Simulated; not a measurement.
# Ni2TiGa, PBE: a self-consistent calculation at fixed positions

Program: an electronic-structure code (development build), plane waves with its own PAW datasets. The cell is strained, with displaced atoms. It was generated, and needn't be a real material.

## Input

Lengths are in Å, energies in eV and positions fractional. Keys for the starting density, mixing and convergence are left out.

```yaml
crystal:
  lattice:
    - [-0.081793, 2.958397, 2.883783]
    - [2.932249, -0.017217, 2.819207]
    - [2.935321, 2.896893, -0.020289]
  atoms:
    - { symbol: Ni, position: [0.23002, 0.23696, 0.247745] }
    - { symbol: Ni, position: [0.767516, 0.757918, 0.752767] }
    - { symbol: Ti, position: [0.472712, 0.531312, 0.48661] }
    - { symbol: Ga, position: [0.985546, 0.04372, 0.984669] }
kpoints:
  mp_grid: { grid: [5, 5, 5], shift: [0.5, 0.5, 0.5] }
magnetization:
  spin_polarized: false
scf:
  occupations: { method: fermi_dirac }
  lower_state_search: "off"
hamiltonian:
  pseudopotentials: { kind: paw }
  xc: pbe
basis:
  ecutwfc: 420
```

## Result

- Free energy: -17964.1161 eV per cell, -4491.0290 eV per atom (its zero depends on the PAW datasets)
- Energy extrapolated to zero smearing: -17964.0679 eV per cell
- Valence electrons: 61
- k-points at the start of the run: 63
- Spin: not polarised

Electrons near each atom are the smooth valence density's integral over a sphere (radii in Å: Ni 1.38, Ti 1.40, Ga 1.40). The spheres may overlap, only waves up to 11 Å⁻¹ are summed, and the values aren't ionic charges.

| Atom | Electrons |
|---|---|
| Ni 1 | 18.00 |
| Ni 2 | 17.97 |
| Ti 3 | 11.19 |
| Ga 4 | 12.53 |

Long-wave Fourier components of the smooth valence density, as the integral over the cell of the density times exp(-iG·r), in electrons:

| h k l | d, Å | Re | Im |
|---|---|---|---|
| 1 0 0 | 3.455 | 5.20 | -0.48 |
| 0 0 1 | 3.361 | 2.15 | 0.26 |
| 0 1 0 | 3.354 | 3.40 | -1.03 |
| 1 1 1 | 3.330 | -4.00 | -1.44 |
| 0 1 1 | 2.973 | -11.0 | -2.84 |
| 1 0 1 | 2.935 | -11.0 | 3.36 |
| 1 1 0 | 2.861 | -10.5 | -2.44 |
| 1 -1 0 | 2.117 | 33.4 | 4.23 |
| 1 0 -1 | 2.092 | 33.7 | 0.60 |
| 2 1 1 | 2.064 | 32.3 | 1.77 |
| 1 1 2 | 2.062 | 32.9 | 1.20 |
| 0 1 -1 | 2.034 | 32.4 | -3.50 |
| 1 2 1 | 2.032 | 31.8 | -2.36 |
| 1 -1 -1 | 1.815 | 1.48 | 0.54 |

This state isn't known to be the ground state. Spin polarisation was switched off, and a magnetic state may lie much lower.
